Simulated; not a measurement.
# Ba2Zn2S2O2, r2SCAN: a self-consistent calculation at fixed positions

Program: an electronic-structure code (development build), plane waves with its own PAW datasets. The cell is strained, with displaced atoms. It was generated, and needn't be a real material.

## Input

Lengths are in Å, energies in eV and positions fractional. Keys for the starting density, mixing and convergence are left out.

```yaml
crystal:
  lattice:
    - [4.077961, -0.014323, 0.010112]
    - [2.062216, -6.532986, 0.028]
    - [-0.015614, 0.021839, -6.267594]
  atoms:
    - { symbol: Ba, position: [0.40883, 0.213466, 0.757149] }
    - { symbol: Ba, position: [0.559749, 0.761327, 0.255305] }
    - { symbol: Zn, position: [0.091896, 0.805526, 0.772626] }
    - { symbol: Zn, position: [0.890916, 0.183443, 0.241368] }
    - { symbol: S, position: [0.670689, 0.622537, 0.703462] }
    - { symbol: S, position: [0.281506, 0.407438, 0.266071] }
    - { symbol: O, position: [0.958528, 0.003296, 0.995475] }
    - { symbol: O, position: [0.986547, 0.993073, 0.546379] }
kpoints:
  mp_grid: { grid: [5, 3, 3], shift: [0.0, 0.5, 0.0] }
magnetization:
  spin_polarized: false
scf:
  occupations: { method: gaussian, width: 0.0486 }
  lower_state_search: "off"
hamiltonian:
  pseudopotentials: { kind: paw }
  xc: r2scan
basis:
  ecutwfc: 500
```

## Result

- Free energy: -21539.1426 eV per cell, -2692.3928 eV per atom (its zero depends on the PAW datasets)
- Energy extrapolated to zero smearing: -21539.1426 eV per cell
- Valence electrons: 68
- k-points at the start of the run: 23
- Spin: not polarised

Electrons near each atom are the smooth valence density's integral over a sphere (radii in Å: Ba 1.40, Zn 1.40, S 1.32, O 0.95). The spheres may overlap, only waves up to 11 Å⁻¹ are summed, and the values aren't ionic charges.

| Atom | Electrons |
|---|---|
| Ba 1 | 7.35 |
| Ba 2 | 7.37 |
| Zn 3 | 11.83 |
| Zn 4 | 11.27 |
| S 5 | 5.40 |
| S 6 | 5.35 |
| O 7 | 5.69 |
| O 8 | 5.64 |

Long-wave Fourier components of the smooth valence density, as the integral over the cell of the density times exp(-iG·r), in electrons:

| h k l | d, Å | Re | Im |
|---|---|---|---|
| 0 1 0 | 6.526 | 13.9 | 1.37 |
| 0 0 1 | 6.267 | 0.39 | 1.63 |
| 0 1 -1 | 4.536 | 14.3 | -3.20 |
| 0 1 1 | 4.505 | -9.90 | 1.99 |
| 1 1 0 | 3.900 | 18.0 | 2.13 |
| 1 0 0 | 3.885 | 14.0 | 1.34 |
| 1 1 -1 | 3.321 | 11.8 | 2.12 |
| 1 0 -1 | 3.306 | -6.22 | -1.71 |
| 1 1 1 | 3.301 | -8.25 | 1.76 |
| 1 0 1 | 3.298 | 10.0 | 1.37 |
| 0 2 0 | 3.263 | -9.13 | -2.10 |
| 0 0 2 | 3.134 | -20.6 | -1.30 |
| 1 2 0 | 2.986 | 15.3 | 2.47 |
| 1 -1 0 | 2.965 | 11.3 | 2.54 |

This state isn't known to be the ground state.
